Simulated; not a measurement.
# Pr2Pd2Tl2O6, a composed functional: a self-consistent calculation at fixed positions

Program: an electronic-structure code (development build), plane waves with its own PAW datasets. The cell is a known structure type with other elements put in, at an estimated volume. It was generated, and needn't be a real material.

## Input

Lengths are in Å, energies in eV and positions fractional. Keys for the starting density, mixing and convergence are left out.

```yaml
crystal:
  lattice:
    - [0.0, 3.89092, 0.0]
    - [6.519277, -1.94546, 0.0]
    - [1.898888, 0.0, -7.009388]
  atoms:
    - { symbol: Pr, position: [0.65052, 0.30104, 0.91897] }
    - { symbol: Pr, position: [0.34948, 0.69896, 0.08103] }
    - { symbol: Pd, position: [0.00665, 0.0133, 0.22254] }
    - { symbol: Pd, position: [0.99335, 0.9867, 0.77746] }
    - { symbol: Tl, position: [0.35751, 0.71502, 0.56441] }
    - { symbol: Tl, position: [0.64249, 0.28498, 0.43559] }
    - { symbol: O, position: [0.8322, 0.6644, 0.867] }
    - { symbol: O, position: [0.1678, 0.3356, 0.133] }
    - { symbol: O, position: [0.4938, 0.9876, 0.8011] }
    - { symbol: O, position: [0.5062, 0.0124, 0.1989] }
    - { symbol: O, position: [0.1515, 0.303, 0.7199] }
    - { symbol: O, position: [0.8485, 0.697, 0.2801] }
kpoints:
  mp_grid: { grid: [5, 3, 3], shift: [0.5, 0.5, 0.5] }
magnetization:
  spin_polarized: false
scf:
  occupations: { method: methfessel_paxton, width: 0.153 }
  lower_state_search: standard
hamiltonian:
  pseudopotentials: { kind: paw }
  xc: { exchange: r2scan, correlation: pbesol }
basis:
  ecutwfc: 500
```

## Result

- Free energy: -54275.6210 eV per cell, -4522.9684 eV per atom (its zero depends on the PAW datasets)
- Energy extrapolated to zero smearing: -54275.6213 eV per cell
- Valence electrons: 124
- k-points at the start of the run: 23
- Spin: not polarised

Electrons near each atom are the smooth valence density's integral over a sphere (radii in Å: Pr 1.40, Pd 1.40, Tl 1.40, O 0.95). The spheres may overlap, only waves up to 11 Å⁻¹ are summed, and the values aren't ionic charges.

| Atom | Electrons |
|---|---|
| Pr 1 | 10.46 |
| Pr 2 | 10.46 |
| Pd 3 | 17.87 |
| Pd 4 | 17.87 |
| Tl 5 | 11.21 |
| Tl 6 | 11.21 |
| O 7 | 5.72 |
| O 8 | 5.72 |
| O 9 | 5.83 |
| O 10 | 5.83 |
| O 11 | 5.70 |
| O 12 | 5.70 |

Long-wave Fourier components of the smooth valence density, as its integral over the cell times exp(-iG·r), in electrons:

| h k l | d, Å | Re | Im |
|---|---|---|---|
| 0 0 1 | 7.009 | 12.8 | 0.00 |
| 0 1 0 | 6.293 | 22.5 | 0.00 |
| 0 1 1 | 5.443 | 5.32 | 0.00 |
| 0 1 -1 | 4.171 | 3.94 | 0.00 |
| 1 0 0 | 3.717 | 8.51 | 0.00 |
| 1 -1 0 | 3.717 | 8.51 | 0.00 |
| 0 0 2 | 3.505 | -23.8 | 0.00 |
| 0 1 2 | 3.472 | -23.7 | 0.00 |
| 1 0 1 | 3.394 | 6.23 | 0.00 |
| 1 -1 -1 | 3.394 | 6.23 | 0.00 |
| 0 2 1 | 3.200 | 3.27 | 0.00 |
| 1 0 -1 | 3.184 | 5.03 | 0.00 |
| 1 -1 1 | 3.184 | 5.03 | 0.00 |
| 0 2 0 | 3.146 | -1.55 | 0.00 |

This state isn't known to be the ground state.
